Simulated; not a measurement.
# Rb2P2O8H4, a composed functional: a self-consistent calculation at fixed positions

Program: an electronic-structure code (development build), plane waves with its own PAW datasets. The cell is a known structure type with other elements put in, at an estimated volume, with no exact symmetry. It was generated, and needn't be a real material.

## Input

Lengths are in Å, energies in eV and positions fractional. Keys for the starting density, mixing and convergence are left out.

```yaml
crystal:
  lattice:
    - [-0.03903462, 5.22677778, 3.44411515]
    - [-0.08834796, -5.20667156, 3.41369403]
    - [5.28512871, 0.01481611, -3.52610272]
  atoms:
    - { symbol: Rb, position: [0.507178, 0.518496, 0.999097] }
    - { symbol: Rb, position: [0.263932, 0.762082, 0.500698] }
    - { symbol: P, position: [0.002767, 0.005082, 0.00623] }
    - { symbol: P, position: [0.747235, 0.248171, 0.502867] }
    - { symbol: O, position: [0.273763, 0.212392, 0.231626] }
    - { symbol: O, position: [0.972183, 0.041792, 0.771254] }
    - { symbol: O, position: [0.804356, 0.227917, 0.266854] }
    - { symbol: O, position: [0.973465, 0.518796, 0.737621] }
    - { symbol: O, position: [0.965996, 0.728871, 0.934152] }
    - { symbol: O, position: [0.804909, 0.035936, 0.069928] }
    - { symbol: O, position: [0.775892, 0.043836, 0.563465] }
    - { symbol: O, position: [0.465301, 0.199341, 0.425899] }
    - { symbol: H, position: [0.292646, 0.363045, 0.37019] }
    - { symbol: H, position: [0.983496, 0.917249, 0.626742] }
    - { symbol: H, position: [0.640945, 0.220855, 0.112839] }
    - { symbol: H, position: [0.105689, 0.534336, 0.864372] }
kpoints:
  mp_grid: { grid: [4, 4, 4], shift: [0.0, 0.0, 0.5] }
magnetization:
  spin_polarized: false
scf:
  occupations: { method: gaussian, width: 0.0855 }
  lower_state_search: "off"
hamiltonian:
  pseudopotentials: { kind: paw }
  xc: { exchange: { pbe: 0.45, rpw86: 0.55 }, correlation: pbe }
basis:
  ecutwfc: 420
```

## Result

- Free energy: -12704.9165 eV per cell, -794.0573 eV per atom (its zero depends on the PAW datasets)
- Energy extrapolated to zero smearing: -12704.9088 eV per cell
- Valence electrons: 80
- k-points at the start of the run: 32
- Spin: not polarised

Electrons near each atom are the smooth valence density's integral over a sphere (radii in Å: Rb 1.40, P 1.39, O 0.95, H 0.66). The spheres may overlap, only waves up to 11 Å⁻¹ are summed, and the values aren't ionic charges.

| Atom | Electrons |
|---|---|
| Rb 1 | 7.50 |
| Rb 2 | 7.50 |
| P 3 | 10.62 |
| P 4 | 9.87 |
| O 5 | 6.28 |
| O 6 | 6.15 |
| O 7 | 6.06 |
| O 8 | 6.30 |
| O 9 | 6.04 |
| O 10 | 6.17 |
| O 11 | 6.09 |
| O 12 | 6.04 |
| H 13 | 0.99 |
| H 14 | 0.89 |
| H 15 | 0.73 |
| H 16 | 1.24 |

Long-wave Fourier components of the smooth valence density, as its integral over the cell times exp(-iG·r), in electrons:

| h k l | d, Å | Re | Im |
|---|---|---|---|
| 0 0 1 | 5.219 | 0.41 | -0.34 |
| 1 -1 0 | 5.216 | -0.17 | 1.64 |
| 0 1 -1 | 5.090 | 10.1 | 10.2 |
| 1 0 -1 | 5.089 | 10.5 | -10.2 |
| 1 0 0 | 4.979 | 11.1 | 8.69 |
| 0 1 0 | 4.936 | 10.4 | -10.7 |
| 1 -1 1 | 3.707 | 17.4 | -0.84 |
| 1 -1 -1 | 3.672 | 18.0 | 0.68 |
| 1 1 -1 | 3.427 | 1.68 | -0.21 |
| 0 1 -2 | 3.021 | 4.23 | 16.4 |
| 1 0 -2 | 3.011 | -16.2 | 3.69 |
| 1 -2 1 | 2.987 | -12.4 | 3.59 |
| 2 -1 -1 | 2.986 | 3.63 | -13.4 |
| 2 -1 0 | 2.973 | -14.6 | -1.85 |

This state isn't known to be the ground state.
